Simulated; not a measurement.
# Cr2O2Cl2, HSE06: a self-consistent calculation at fixed positions

Program: an electronic-structure code (development build), plane waves with its own PAW datasets. The cell is a known structure type with other elements put in, then strained and with its atoms displaced. It was generated, and needn't be a real material.

## Input

Lengths are in Å, energies in eV and positions fractional. Keys for the starting density, mixing and convergence are left out.

```yaml
crystal:
  lattice:
    - [3.72626, -0.040553, 0.004876]
    - [-0.033929, 3.158316, -0.000619]
    - [0.010551, -0.001601, 8.27799]
  atoms:
    - { symbol: Cr, position: [0.225362, 0.223775, 0.115535], spin: 3.0 }
    - { symbol: Cr, position: [0.684841, 0.708106, 0.883706], spin: -3.0 }
    - { symbol: O, position: [0.217341, 0.767281, 0.963311] }
    - { symbol: O, position: [0.778858, 0.32586, 0.048516] }
    - { symbol: Cl, position: [0.276852, 0.718563, 0.308025] }
    - { symbol: Cl, position: [0.768528, 0.318107, 0.691853] }
kpoints:
  mp_grid: { grid: [5, 6, 2], shift: [0, 0, 0] }
magnetization:
  spin_polarized: true
scf:
  occupations: { method: fermi_dirac }
hamiltonian:
  pseudopotentials: { kind: paw }
  xc: hse06
basis:
  ecutwfc: 420
```

## Result

- Free energy: -10052.4408 eV per cell, -1675.4068 eV per atom (its zero depends on the PAW datasets)
- Energy extrapolated to zero smearing: -10052.4408 eV per cell
- Valence electrons: 54
- k-points at the start of the run: 32
- Spin: collinear
- Total spin moment of the cell: about 0.0 μB

Electrons near each atom are the smooth valence density's integral over a sphere (radii in Å: Cr 1.40, O 0.95, Cl 1.28). The spheres may overlap, only waves up to 11 Å⁻¹ are summed, and the values aren't ionic charges. The spin moments are the program's own, from other spheres that don't overlap.

| Atom | Electrons | Spin moment, μB |
|---|---|---|
| Cr 1 | 14.17 | 2.24 |
| Cr 2 | 14.15 | -2.29 |
| O 3 | 5.83 | -0.02 |
| O 4 | 5.85 | 0.01 |
| Cl 5 | 6.37 | 0.00 |
| Cl 6 | 6.42 | -0.02 |

Long-wave Fourier components of the smooth valence density, as its integral over the cell times exp(-iG·r), in electrons:

| h k l | d, Å | Re | Im |
|---|---|---|---|
| 0 0 1 | 8.278 | 26.0 | -0.40 |
| 0 0 2 | 4.139 | 4.11 | -0.64 |
| 1 0 0 | 3.726 | -0.84 | -0.67 |
| 1 0 1 | 3.401 | -17.6 | -3.26 |
| 1 0 -1 | 3.394 | 17.7 | 2.00 |
| 0 1 0 | 3.158 | -4.94 | 0.57 |
| 0 1 -1 | 2.951 | 6.56 | 2.84 |
| 0 1 1 | 2.950 | -9.37 | -2.34 |
| 1 0 2 | 2.773 | -7.09 | -5.90 |
| 1 0 -2 | 2.765 | 9.69 | 4.93 |
| 0 0 3 | 2.759 | 1.19 | -0.72 |
| 0 1 -2 | 2.511 | 22.9 | 2.23 |
| 0 1 2 | 2.510 | -22.7 | -1.43 |
| 1 -1 0 | 2.435 | 4.00 | -1.18 |

This state isn't known to be the ground state. A hybrid can settle in a wrong state on a partly filled d or f shell, so these values are doubtful.
